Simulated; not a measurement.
# H4S4Li4, PBE: a self-consistent calculation at fixed positions

Program: an electronic-structure code (development build), plane waves with its own PAW datasets. The cell is a slab in vacuum. It was generated, and needn't be a real material.

## Input

Lengths are in Å, energies in eV and positions fractional. Keys for the starting density, mixing and convergence are left out.

```yaml
crystal:
  lattice:
    - [8.001223, 0.0, 0.0]
    - [-0.047119, 6.280034, 0.0]
    - [0.0, 0.0, 13.293081]
  atoms:
    - { symbol: H, position: [0.452925, 0.987502, 0.090767] }
    - { symbol: H, position: [0.927604, 0.977698, 0.095167] }
    - { symbol: H, position: [0.996316, 0.504682, 0.121004] }
    - { symbol: H, position: [0.500854, 0.489224, 0.063883] }
    - { symbol: S, position: [0.002883, 0.490804, 0.228919] }
    - { symbol: S, position: [0.501951, 0.500039, 0.25135] }
    - { symbol: S, position: [0.269637, 0.989796, 0.095689] }
    - { symbol: S, position: [0.778442, 0.00589, 0.099215] }
    - { symbol: Li, position: [0.747425, 0.22198, 0.238186] }
    - { symbol: Li, position: [0.237897, 0.732405, 0.246643] }
    - { symbol: Li, position: [0.753322, 0.737513, 0.243425] }
    - { symbol: Li, position: [0.260684, 0.24492, 0.237766] }
kpoints:
  mp_grid: { grid: [3, 3, 1], shift: [0.5, 0.0, 0.0] }
magnetization:
  spin_polarized: false
scf:
  occupations: { method: fermi_dirac }
  lower_state_search: "off"
hamiltonian:
  pseudopotentials: { kind: paw }
  xc: pbe
basis:
  ecutwfc: 420
```

## Result

- Free energy: -4493.5217 eV per cell, -374.4601 eV per atom (its zero depends on the PAW datasets)
- Energy extrapolated to zero smearing: -4493.4750 eV per cell
- Valence electrons: 40
- k-points at the start of the run: 5
- Spin: not polarised

Electrons near each atom are the smooth valence density's integral over a sphere (radii in Å: H 0.66, S 1.32, Li 1.40). The spheres may overlap, only waves up to 11 Å⁻¹ are summed, and the values aren't ionic charges.

| Atom | Electrons |
|---|---|
| H 1 | 0.65 |
| H 2 | 0.91 |
| H 3 | 0.66 |
| H 4 | 0.38 |
| S 5 | 5.43 |
| S 6 | 5.11 |
| S 7 | 5.30 |
| S 8 | 5.60 |
| Li 9 | 2.64 |
| Li 10 | 2.60 |
| Li 11 | 2.58 |
| Li 12 | 2.60 |

Long-wave Fourier components of the smooth valence density, as the integral over the cell of the density times exp(-iG·r), in electrons:

| h k l | d, Å | Re | Im |
|---|---|---|---|
| 0 0 1 | 13.293 | 14.4 | -31.6 |
| 1 0 0 | 8.001 | 0.20 | 0.10 |
| 1 0 1 | 6.855 | 0.91 | -0.30 |
| 1 0 -1 | 6.855 | 0.60 | 0.41 |
| 0 0 2 | 6.646 | -15.4 | -15.5 |
| 0 1 0 | 6.280 | -0.03 | 0.00 |
| 0 1 1 | 5.678 | 7.57 | 4.19 |
| 0 1 -1 | 5.678 | 7.74 | -4.21 |
| 1 0 2 | 5.113 | -0.13 | -1.89 |
| 1 0 -2 | 5.113 | -0.64 | 1.60 |
| 1 -1 0 | 4.958 | -0.18 | 0.35 |
| 1 1 0 | 4.922 | 0.56 | 0.67 |
| 1 -1 1 | 4.646 | -0.22 | 0.30 |
| 1 -1 -1 | 4.646 | -1.01 | -0.18 |

This state isn't known to be the ground state.
